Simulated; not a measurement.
# MoKCsRbF6, PBEsol: a self-consistent calculation at fixed positions

Program: an electronic-structure code (development build), plane waves with its own PAW datasets. The cell is a crystal's, with a point defect. It was generated, and needn't be a real material.

## Input

Lengths are in Å, energies in eV and positions fractional. Keys for the starting density, mixing and convergence are left out.

```yaml
crystal:
  lattice:
    - [-0.078133, 4.484993, 4.394171]
    - [4.162987, 0.047559, 4.26848]
    - [4.314188, 4.510503, -0.103643]
  atoms:
    - { symbol: Mo, position: [0.973604, 0.995467, 0.014305] }
    - { symbol: K, position: [0.517573, 0.490863, 0.49103] }
    - { symbol: Cs, position: [0.2666, 0.183006, 0.251448] }
    - { symbol: Rb, position: [0.760152, 0.726368, 0.773459] }
    - { symbol: F, position: [0.753886, 0.162892, 0.284371] }
    - { symbol: F, position: [0.289078, 0.78948, 0.186515] }
    - { symbol: F, position: [0.255715, 0.743242, 0.750842] }
    - { symbol: F, position: [0.773404, 0.210678, 0.782291] }
    - { symbol: F, position: [0.277064, 0.202886, 0.783419] }
    - { symbol: F, position: [0.803682, 0.733596, 0.19041] }
kpoints:
  mp_grid: { grid: [4, 4, 4], shift: [0.5, 0.5, 0.0] }
magnetization:
  spin_polarized: false
scf:
  occupations: { method: fermi_dirac }
  lower_state_search: "off"
hamiltonian:
  pseudopotentials: { kind: paw }
  xc: pbesol
total_charge: 1
basis:
  ecutwfc: 420
```

## Result

- Free energy: -20032.9561 eV per cell, -2003.2956 eV per atom (its zero depends on the PAW datasets)
- Energy extrapolated to zero smearing: -20032.7698 eV per cell
- Valence electrons: 82
- k-points at the start of the run: 32
- Spin: not polarised

Electrons near each atom are the smooth valence density's integral over a sphere (radii in Å: Mo 1.40, K 1.40, Cs 1.40, Rb 1.40, F 0.96). The spheres may overlap, only waves up to 11 Å⁻¹ are summed, and the values aren't ionic charges.

| Atom | Electrons |
|---|---|
| Mo 1 | 12.71 |
| K 2 | 8.09 |
| Cs 3 | 6.71 |
| Rb 4 | 7.44 |
| F 5 | 6.71 |
| F 6 | 6.66 |
| F 7 | 6.65 |
| F 8 | 6.69 |
| F 9 | 6.64 |
| F 10 | 6.71 |

Long-wave Fourier components of the smooth valence density, as its integral over the cell times exp(-iG·r), in electrons:

| h k l | d, Å | Re | Im |
|---|---|---|---|
| 0 0 1 | 5.163 | 10.8 | 0.12 |
| 1 0 0 | 5.123 | 3.62 | 2.76 |
| 1 1 1 | 4.996 | 1.90 | 0.37 |
| 0 1 0 | 4.925 | 12.4 | 2.23 |
| 1 0 1 | 4.473 | 18.0 | -0.41 |
| 1 1 0 | 4.378 | 16.6 | 0.92 |
| 0 1 1 | 4.273 | 17.8 | 0.50 |
| 1 0 -1 | 3.142 | 9.62 | 0.64 |
| 2 1 1 | 3.138 | 9.72 | 8.76 |
| 0 1 -1 | 3.120 | 10.0 | 7.41 |
| 1 1 2 | 3.116 | 8.85 | 1.09 |
| 1 -1 0 | 3.064 | 8.74 | -1.57 |
| 1 2 1 | 2.980 | 9.66 | -4.26 |
| 1 0 2 | 2.703 | -1.33 | -1.01 |

This state isn't known to be the ground state.
